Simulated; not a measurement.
# PrNi2Si2, LDA: a self-consistent calculation at fixed positions

Program: an electronic-structure code (development build), plane waves with its own PAW datasets. The cell is strained, with displaced atoms. It was generated, and needn't be a real material.

## Input

Lengths are in Å, energies in eV and positions fractional. Keys for the starting density, mixing and convergence are left out.

```yaml
crystal:
  lattice:
    - [0.086116, 4.0674, -0.075237]
    - [3.970493, 0.086116, 0.037494]
    - [1.983702, 2.166258, -4.661807]
  atoms:
    - { symbol: Pr, position: [0.000492, 0.991785, 0.006724] }
    - { symbol: Ni, position: [0.746398, 0.250155, 0.500263] }
    - { symbol: Ni, position: [0.247937, 0.75682, 0.501529] }
    - { symbol: Si, position: [0.363637, 0.366745, 0.264206] }
    - { symbol: Si, position: [0.636992, 0.631104, 0.737798] }
kpoints:
  mp_grid: { grid: [5, 5, 4], shift: [0.5, 0.5, 0.0] }
magnetization:
  spin_polarized: false
scf:
  occupations: { method: fermi_dirac, width: 0.0101 }
  lower_state_search: "off"
hamiltonian:
  pseudopotentials: { kind: paw }
  xc: lda
basis:
  ecutwfc: 420
```

## Result

- Free energy: -19519.8270 eV per cell, -3903.9654 eV per atom (its zero depends on the PAW datasets)
- Energy extrapolated to zero smearing: -19519.8255 eV per cell
- Valence electrons: 57
- k-points at the start of the run: 51
- Spin: not polarised

Electrons near each atom are the smooth valence density's integral over a sphere (radii in Å: Pr 1.40, Ni 1.38, Si 1.40). The spheres may overlap, only waves up to 11 Å⁻¹ are summed, and the values aren't ionic charges.

| Atom | Electrons |
|---|---|
| Pr 1 | 10.51 |
| Ni 2 | 18.08 |
| Ni 3 | 18.09 |
| Si 4 | 3.80 |
| Si 5 | 3.79 |

Long-wave Fourier components of the smooth valence density, as its integral over the cell times exp(-iG·r), in electrons:

| h k l | d, Å | Re | Im |
|---|---|---|---|
| 0 0 1 | 4.640 | -23.3 | -0.20 |
| 1 0 1 | 3.775 | 5.09 | -0.32 |
| 0 1 0 | 3.675 | 5.46 | 0.35 |
| 1 0 0 | 3.670 | 4.77 | -0.02 |
| 0 1 1 | 3.621 | 4.03 | 0.09 |
| 1 1 1 | 2.902 | -19.6 | 0.29 |
| 1 -1 0 | 2.779 | -19.7 | -1.34 |
| 1 0 2 | 2.508 | 4.65 | -0.38 |
| 1 1 2 | 2.474 | 28.4 | -0.52 |
| 0 1 -1 | 2.464 | 4.33 | 0.39 |
| 1 1 0 | 2.446 | 28.0 | 0.08 |
| 1 -1 1 | 2.428 | 27.9 | 0.47 |
| 1 0 -1 | 2.417 | 4.56 | 0.15 |
| 0 1 2 | 2.416 | 5.20 | -0.15 |

This state isn't known to be the ground state.
